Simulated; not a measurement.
# CaZn2Sb8Ag2, RPBE: a self-consistent calculation at fixed positions

Program: an electronic-structure code (development build), plane waves with its own PAW datasets. The cell is a stack of two films. It was generated, and needn't be a real material.

## Input

Lengths are in Å, energies in eV and positions fractional. Keys for the starting density, mixing and convergence are left out.

```yaml
crystal:
  lattice:
    - [4.328199, 0.003429, 0.015269]
    - [-1.145752, -7.579047, -0.123101]
    - [0.03628, 0.158036, 10.69416]
  atoms:
    - { symbol: Ca, position: [0.916117, 0.633762, 0.192505] }
    - { symbol: Zn, position: [0.736008, 0.185019, 0.307561] }
    - { symbol: Zn, position: [0.135585, 0.054208, 0.082607] }
    - { symbol: Sb, position: [0.618688, 0.948309, 0.170852] }
    - { symbol: Sb, position: [0.293754, 0.412023, 0.239795] }
    - { symbol: Sb, position: [0.854626, 0.028364, 0.482215] }
    - { symbol: Sb, position: [0.340768, 0.87001, 0.748448] }
    - { symbol: Sb, position: [0.368467, 0.543475, 0.45731] }
    - { symbol: Sb, position: [0.886558, 0.383265, 0.755345] }
    - { symbol: Ag, position: [0.810651, 0.698473, 0.576353] }
    - { symbol: Ag, position: [0.33072, 0.574969, 0.8701] }
    - { symbol: Sb, position: [0.351039, 0.189759, 0.627234] }
    - { symbol: Sb, position: [0.91299, 0.039858, 0.898912] }
kpoints:
  mp_grid: { grid: [4, 3, 2], shift: [0.0, 0.0, 0.5] }
magnetization:
  spin_polarized: false
scf:
  occupations: { method: fermi_dirac }
  lower_state_search: "off"
hamiltonian:
  pseudopotentials: { kind: paw }
  xc: rpbe
basis:
  ecutwfc: 420
```

## Result

- Free energy: -75606.5956 eV per cell, -5815.8920 eV per atom (its zero depends on the PAW datasets)
- Energy extrapolated to zero smearing: -75606.5071 eV per cell
- Valence electrons: 192
- k-points at the start of the run: 12
- Spin: not polarised

Electrons near each atom are the smooth valence density's integral over a sphere (radii in Å: Ca 1.40, Zn 1.40, Sb 1.40, Ag 1.40). The spheres may overlap, only waves up to 11 Å⁻¹ are summed, and the values aren't ionic charges.

| Atom | Electrons |
|---|---|
| Ca 1 | 8.58 |
| Zn 2 | 11.59 |
| Zn 3 | 11.73 |
| Sb 4 | 13.43 |
| Sb 5 | 13.41 |
| Sb 6 | 13.24 |
| Sb 7 | 13.13 |
| Sb 8 | 13.26 |
| Sb 9 | 13.11 |
| Ag 10 | 18.16 |
| Ag 11 | 18.09 |
| Sb 12 | 13.14 |
| Sb 13 | 13.27 |

Long-wave Fourier components of the smooth valence density, as its integral over the cell times exp(-iG·r), in electrons:

| h k l | d, Å | Re | Im |
|---|---|---|---|
| 0 0 1 | 10.690 | -12.8 | 11.5 |
| 0 1 0 | 7.576 | 6.71 | 0.63 |
| 0 1 -1 | 6.272 | 21.9 | 4.66 |
| 0 1 1 | 6.094 | -0.52 | -6.01 |
| 0 0 2 | 5.345 | -17.8 | -7.18 |
| 0 1 -2 | 4.431 | 6.87 | 29.9 |
| 0 1 2 | 4.306 | 18.2 | -4.84 |
| 1 0 0 | 4.279 | 3.26 | -1.09 |
| 1 -1 0 | 3.991 | 14.3 | 29.9 |
| 1 0 1 | 3.976 | 18.2 | -12.9 |
| 1 0 -1 | 3.970 | -4.84 | -20.6 |
| 0 2 0 | 3.788 | 31.1 | -24.5 |
| 1 -1 1 | 3.762 | 1.50 | 3.25 |
| 1 -1 -1 | 3.717 | -19.6 | 16.2 |

This state isn't known to be the ground state.
